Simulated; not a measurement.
# AlH5, a composed functional: a self-consistent calculation at fixed positions

Program: an electronic-structure code (development build), plane waves with its own PAW datasets. The system is an isolated atom, molecule or cluster in a periodic box.

## Input

Lengths are in Å, energies in eV and positions fractional. Keys for the starting density, mixing and convergence are left out.

```yaml
crystal:
  lattice:
    - [10.351458, 0.0, 0.0]
    - [0.0, 10.351458, 0.0]
    - [0.0, 0.0, 10.351458]
  atoms:
    - { symbol: Al, position: [0.5, 0.5, 0.5] }
    - { symbol: H, position: [0.644389353, 0.5, 0.5] }
    - { symbol: H, position: [0.427805324, 0.625044848, 0.5] }
    - { symbol: H, position: [0.427805324, 0.374955152, 0.5] }
    - { symbol: H, position: [0.5, 0.5, 0.644389353] }
    - { symbol: H, position: [0.5, 0.5, 0.355610647] }
kpoints:
  mp_grid: { grid: [1, 1, 1], shift: [0.0, 0.0, 0.0] }
magnetization:
  spin_polarized: false
scf:
  occupations: { method: cold, width: 0.0447 }
  lower_state_search: "off"
hamiltonian:
  pseudopotentials: { kind: paw }
  xc:
    exchange: { pbe: { weight: 1.0, kappa: 0.785, mu: 0.1409 } }
    correlation: pbesol
basis:
  ecutwfc: 420
```

## Result

- Free energy: -600.4024 eV per cell, -100.0671 eV per atom (its zero depends on the PAW datasets)
- Energy extrapolated to zero smearing: -600.4024 eV per cell
- Valence electrons: 8
- k-points at the start of the run: 1
- Spin: not polarised

Electrons near each atom are the smooth valence density's integral over a sphere (radii in Å: Al 1.40, H 0.66). The spheres may overlap, only waves up to 11 Å⁻¹ are summed, and the values aren't ionic charges.

| Atom | Electrons |
|---|---|
| Al 1 | 3.29 |
| H 2 | 0.66 |
| H 3 | 0.66 |
| H 4 | 0.66 |
| H 5 | 0.59 |
| H 6 | 0.59 |

Long-wave Fourier components of the smooth valence density, as its integral over the cell times exp(-iG·r), in electrons:

| h k l | d, Å | Re | Im |
|---|---|---|---|
| 0 0 1 | 10.351 | -6.75 | 0.00 |
| 0 1 0 | 10.351 | -6.85 | 0.00 |
| 1 0 0 | 10.351 | -6.85 | -0.10 |
| 0 1 1 | 7.320 | 5.71 | 0.00 |
| 0 1 -1 | 7.320 | 5.71 | 0.00 |
| 1 0 1 | 7.320 | 5.71 | 0.09 |
| 1 0 -1 | 7.320 | 5.71 | 0.09 |
| 1 1 0 | 7.320 | 5.85 | -0.18 |
| 1 -1 0 | 7.320 | 5.85 | -0.18 |
| 1 1 1 | 5.976 | -4.81 | 0.17 |
| 1 1 -1 | 5.976 | -4.81 | 0.17 |
| 1 -1 1 | 5.976 | -4.81 | 0.17 |
| 1 -1 -1 | 5.976 | -4.81 | 0.17 |
| 0 0 2 | 5.176 | 4.05 | 0.00 |

This state isn't known to be the ground state.
